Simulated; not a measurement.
# TmCl2, r2SCAN +U with spin-orbit coupling: a self-consistent calculation at fixed positions

Program: an electronic-structure code (development build), plane waves with its own PAW datasets. The cell is a known structure type with other elements put in, at an estimated volume. It was generated, and needn't be a real material.

## Input

Lengths are in Å, energies in eV and positions fractional. Keys for the starting density, mixing and convergence are left out.

```yaml
crystal:
  lattice:
    - [0.0, 3.26295833, 3.26295833]
    - [3.26295833, 0.0, 3.26295833]
    - [3.26295833, 3.26295833, 0.0]
  atoms:
    - { symbol: Tm, position: [0.0, 0.0, 0.0] }
    - { symbol: Cl, position: [0.25, 0.25, 0.25] }
    - { symbol: Cl, position: [0.75, 0.75, 0.75] }
kpoints:
  mp_grid: { grid: [5, 5, 5], shift: [0.0, 0.0, 0.0] }
magnetization:
  noncollinear: true
  spin_orbit: true
scf:
  occupations: { method: gaussian, width: 0.0333 }
hamiltonian:
  pseudopotentials: { kind: paw_fr }
  xc: r2scan
  hubbard:
    projectors: all-electron-ortho-atomic
    sites: [{ species: Tm, l: f, u: 8.03, j: 0.5 }]
basis:
  ecutwfc: 500
```

## Result

- Free energy: -15071.0342 eV per cell, -5023.6781 eV per atom (its zero depends on the PAW datasets)
- Energy extrapolated to zero smearing: -15071.0254 eV per cell
- Valence electrons: 37
- k-points at the start of the run: 63 (the crystal's symmetry wasn't imposed)
- Spin: spinor wavefunctions, with every site's spin moment under 0.01 μB

Electrons near each atom are the smooth valence density's integral over a sphere (radii in Å: Tm 1.40, Cl 1.28). The spheres may overlap, only waves up to 11 Å⁻¹ are summed, and the values aren't ionic charges.

| Atom | Electrons |
|---|---|
| Tm 1 | 20.79 |
| Cl 2 | 6.33 |
| Cl 3 | 6.33 |

Eigenvalues of the Hubbard occupation matrices (spin and orbital together):

- Tm 1 4f: 0.46 0.46 1.00 1.00 1.00 1.00 1.00 1.00 1.00 1.00 1.00 1.00 1.00 1.00

Long-wave Fourier components of the smooth valence density, as the integral over the cell of the density times exp(-iG·r), in electrons:

| h k l | d, Å | Re | Im |
|---|---|---|---|
| 0 0 1 | 3.768 | 17.7 | 0.00 |
| 0 1 0 | 3.768 | 17.7 | 0.00 |
| 1 0 0 | 3.768 | 17.7 | 0.00 |
| 1 1 1 | 3.768 | 17.7 | 0.00 |
| 0 1 1 | 3.263 | 8.68 | 0.00 |
| 1 0 1 | 3.263 | 8.68 | 0.00 |
| 1 1 0 | 3.263 | 8.68 | 0.00 |
| 0 1 -1 | 2.307 | 17.7 | 0.00 |
| 1 0 -1 | 2.307 | 17.7 | 0.00 |
| 1 1 2 | 2.307 | 17.7 | 0.00 |
| 1 2 1 | 2.307 | 17.7 | 0.00 |
| 1 -1 0 | 2.307 | 17.7 | 0.00 |
| 2 1 1 | 2.307 | 17.7 | 0.00 |
| 0 1 2 | 1.968 | 11.6 | 0.00 |

A later search on this cell and these settings reached a lower state, so the state above isn't the ground state. An open f shell has many self-consistent states, and a run often ends in a higher one.
